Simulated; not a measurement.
# Al2Se2O4Br6, PBE: a self-consistent calculation at fixed positions

Program: an electronic-structure code (development build), plane waves with its own PAW datasets. The cell is a known structure type with other elements put in, then strained and with its atoms displaced. It was generated, and needn't be a real material.

## Input

Lengths are in Å, energies in eV and positions fractional. Keys for the starting density, mixing and convergence are left out.

```yaml
crystal:
  lattice:
    - [6.495158, 0.031728, -0.042336]
    - [-2.508402, 7.258149, 0.005616]
    - [-2.403439, -1.476343, 7.731045]
  atoms:
    - { symbol: Al, position: [0.290226, 0.818439, 0.166532] }
    - { symbol: Al, position: [0.71385, 0.192444, 0.841249] }
    - { symbol: Se, position: [0.393209, 0.749791, 0.778701] }
    - { symbol: Se, position: [0.580289, 0.22923, 0.225399] }
    - { symbol: O, position: [0.358002, 0.766295, 0.964096] }
    - { symbol: O, position: [0.628302, 0.221112, 0.024559] }
    - { symbol: O, position: [0.597073, 0.953265, 0.77421] }
    - { symbol: O, position: [0.402097, 0.053069, 0.210839] }
    - { symbol: Br, position: [0.445021, 0.671015, 0.343183] }
    - { symbol: Br, position: [0.55099, 0.307606, 0.628429] }
    - { symbol: Br, position: [0.953286, 0.709287, 0.092406] }
    - { symbol: Br, position: [0.054435, 0.256224, 0.89206] }
    - { symbol: Br, position: [0.095411, 0.795004, 0.637192] }
    - { symbol: Br, position: [0.962794, 0.224794, 0.382671] }
kpoints:
  mp_grid: { grid: [3, 3, 3], shift: [0.0, 0.0, 0.5] }
magnetization:
  spin_polarized: false
scf:
  occupations: { method: fermi_dirac }
  lower_state_search: "off"
hamiltonian:
  pseudopotentials: { kind: paw }
  xc: pbe
basis:
  ecutwfc: 420
```

## Result

- Free energy: -30981.9114 eV per cell, -2212.9937 eV per atom (its zero depends on the PAW datasets)
- Energy extrapolated to zero smearing: -30981.9114 eV per cell
- Valence electrons: 104
- k-points at the start of the run: 14
- Spin: not polarised

Electrons near each atom are the smooth valence density's integral over a sphere (radii in Å: Al 1.40, Se 1.40, O 0.95, Br 1.40). The spheres may overlap, only waves up to 11 Å⁻¹ are summed, and the values aren't ionic charges.

| Atom | Electrons |
|---|---|
| Al 1 | 4.12 |
| Al 2 | 4.03 |
| Se 3 | 16.75 |
| Se 4 | 17.07 |
| O 5 | 5.92 |
| O 6 | 5.78 |
| O 7 | 5.87 |
| O 8 | 6.30 |
| Br 9 | 6.24 |
| Br 10 | 6.20 |
| Br 11 | 6.34 |
| Br 12 | 6.30 |
| Br 13 | 6.32 |
| Br 14 | 6.01 |

Long-wave Fourier components of the smooth valence density, as its integral over the cell times exp(-iG·r), in electrons:

| h k l | d, Å | Re | Im |
|---|---|---|---|
| 0 0 1 | 7.713 | 14.6 | 0.83 |
| 0 1 0 | 7.141 | 11.8 | -0.80 |
| 0 1 -1 | 5.813 | 27.6 | 1.38 |
| 1 0 0 | 5.779 | -30.2 | -4.36 |
| 1 0 -1 | 5.642 | -15.0 | -1.88 |
| 1 -1 0 | 5.587 | -35.3 | -0.35 |
| 1 -1 -1 | 4.979 | 9.44 | 0.85 |
| 0 1 1 | 4.809 | -18.6 | 1.84 |
| 1 -1 1 | 4.176 | -32.6 | -1.96 |
| 1 1 -1 | 4.025 | -15.8 | -3.21 |
| 1 0 1 | 4.013 | 3.73 | 0.97 |
| 1 0 -2 | 3.878 | 19.4 | 0.93 |
| 1 1 0 | 3.861 | 17.4 | 1.45 |
| 0 0 2 | 3.857 | -23.3 | 0.34 |

This state isn't known to be the ground state.
